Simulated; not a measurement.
# ErSiBOs2, PBE +U: a self-consistent calculation at fixed positions

Program: an electronic-structure code (development build), plane waves with its own PAW datasets. The cell is a crystal's, with a point defect. It was generated, and needn't be a real material.

## Input

Lengths are in Å, energies in eV and positions fractional. Keys for the starting density, mixing and convergence are left out.

```yaml
crystal:
  lattice:
    - [0.021831, 3.903532, 0.010877]
    - [3.855654, 0.021831, 0.002728]
    - [1.935552, 1.949962, -4.535891]
  atoms:
    - { symbol: Er, position: [0.99045, 0.987892, 0.987557] }
    - { symbol: Si, position: [0.400574, 0.386389, 0.229048] }
    - { symbol: B, position: [0.63141, 0.615285, 0.749709] }
    - { symbol: Os, position: [0.760444, 0.263252, 0.5003] }
    - { symbol: Os, position: [0.262673, 0.73831, 0.495082] }
kpoints:
  mp_grid: { grid: [5, 5, 4], shift: [0.5, 0.0, 0.0] }
magnetization:
  spin_polarized: false
scf:
  occupations: { method: fermi_dirac, width: 0.0406 }
hamiltonian:
  pseudopotentials: { kind: paw }
  xc: pbe
  hubbard:
    projectors: all-electron-ortho-atomic
    sites:
      - { species: Er, l: f, u_eff: 5.07 }
      - { species: Os, l: d, u_eff: 1.71 }
basis:
  ecutwfc: 420
```

## Result

- Free energy: -35642.6161 eV per cell, -7128.5232 eV per atom (its zero depends on the PAW datasets)
- Energy extrapolated to zero smearing: -35642.6078 eV per cell
- Valence electrons: 61
- k-points at the start of the run: 51
- Spin: not polarised

Electrons near each atom are the smooth valence density's integral over a sphere (radii in Å: Er 1.40, Si 1.40, B 1.15, Os 1.40). The spheres may overlap, only waves up to 11 Å⁻¹ are summed, and the values aren't ionic charges.

| Atom | Electrons |
|---|---|
| Er 1 | 20.32 |
| Si 2 | 4.68 |
| B 3 | 3.05 |
| Os 4 | 15.43 |
| Os 5 | 15.45 |

Eigenvalues of the Hubbard occupation matrices (for one spin):

- Er 1 4f: 0.01 0.95 0.97 0.98 0.99 0.99 0.99
- Os 4 5d: 0.66 0.68 0.71 0.74 0.77
- Os 5 5d: 0.66 0.68 0.69 0.75 0.77

Long-wave Fourier components of the smooth valence density, as its integral over the cell times exp(-iG·r), in electrons:

| h k l | d, Å | Re | Im |
|---|---|---|---|
| 0 0 1 | 4.543 | -6.59 | 0.82 |
| 1 0 0 | 3.594 | 13.5 | 1.29 |
| 1 0 1 | 3.579 | 13.4 | 2.31 |
| 0 1 0 | 3.551 | 11.9 | 1.30 |
| 0 1 1 | 3.547 | 15.6 | 2.32 |
| 1 1 1 | 2.759 | -0.99 | 3.93 |
| 1 -1 0 | 2.728 | -0.64 | 0.69 |
| 1 0 -1 | 2.399 | 13.6 | -0.01 |
| 1 0 2 | 2.386 | 13.3 | 2.26 |
| 0 1 -1 | 2.383 | 14.0 | 0.28 |
| 0 1 2 | 2.380 | 11.3 | 2.51 |
| 1 1 0 | 2.363 | 25.6 | 0.11 |
| 1 1 2 | 2.353 | 24.9 | 3.33 |
| 1 -1 -1 | 2.341 | 25.2 | -2.71 |

This state isn't known to be the ground state.
